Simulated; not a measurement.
# VGe2Os2, PBEsol with spin-orbit coupling: a self-consistent calculation at fixed positions

Program: an electronic-structure code (development build), plane waves with its own PAW datasets. The cell is a crystal's, with a point defect. It was generated, and needn't be a real material.

## Input

Lengths are in Å, energies in eV and positions fractional. Keys for the starting density, mixing and convergence are left out.

```yaml
crystal:
  lattice:
    - [0.006077, 4.18424, 0.035925]
    - [4.14035, 0.006077, -0.040958]
    - [2.121863, 2.052487, -4.560327]
  atoms:
    - { symbol: V, position: [0.981494, 0.013952, 0.998201] }
    - { symbol: Ge, position: [0.393162, 0.360161, 0.265929] }
    - { symbol: Ge, position: [0.651154, 0.619002, 0.726419] }
    - { symbol: Os, position: [0.761664, 0.278381, 0.482647] }
    - { symbol: Os, position: [0.235749, 0.739587, 0.539997] }
kpoints:
  mp_grid: { grid: [5, 5, 4], shift: [0.0, 0.0, 0.5] }
magnetization:
  noncollinear: true
  spin_orbit: true
scf:
  occupations: { method: fermi_dirac }
hamiltonian:
  pseudopotentials: { kind: paw_fr }
  xc: pbesol
basis:
  ecutwfc: 420
```

## Result

- Free energy: -33948.6370 eV per cell, -6789.7274 eV per atom (its zero depends on the PAW datasets)
- Energy extrapolated to zero smearing: -33948.5321 eV per cell
- Valence electrons: 73
- k-points at the start of the run: 50
- Spin: spinor wavefunctions, with every site's spin moment under 0.01 μB

Electrons near each atom are the smooth valence density's integral over a sphere (radii in Å: V 1.40, Ge 1.40, Os 1.40). The spheres may overlap, only waves up to 11 Å⁻¹ are summed, and the values aren't ionic charges.

| Atom | Electrons |
|---|---|
| V 1 | 11.69 |
| Ge 2 | 13.93 |
| Ge 3 | 14.20 |
| Os 4 | 15.32 |
| Os 5 | 15.26 |

Long-wave Fourier components of the smooth valence density, as its integral over the cell times exp(-iG·r), in electrons:

| h k l | d, Å | Re | Im |
|---|---|---|---|
| 0 0 1 | 4.557 | -16.8 | 1.80 |
| 1 0 0 | 3.828 | -3.51 | 3.23 |
| 0 1 1 | 3.799 | -5.54 | -1.79 |
| 1 0 1 | 3.776 | -1.98 | 2.66 |
| 0 1 0 | 3.740 | -8.09 | -1.64 |
| 1 1 1 | 2.947 | 9.42 | 1.55 |
| 1 -1 0 | 2.938 | 8.84 | -3.44 |
| 1 -1 -1 | 2.500 | 19.3 | 3.85 |
| 1 0 -1 | 2.479 | 17.0 | -1.82 |
| 1 1 2 | 2.477 | 17.7 | -2.24 |
| 0 1 2 | 2.474 | 24.8 | 0.53 |
| 1 1 0 | 2.473 | 20.2 | -0.42 |
| 1 -1 1 | 2.439 | 18.4 | 1.85 |
| 1 0 2 | 2.437 | 17.3 | 0.17 |

A later search on this cell and these settings reached a state 66 meV per atom lower, so the state above isn't the ground state.
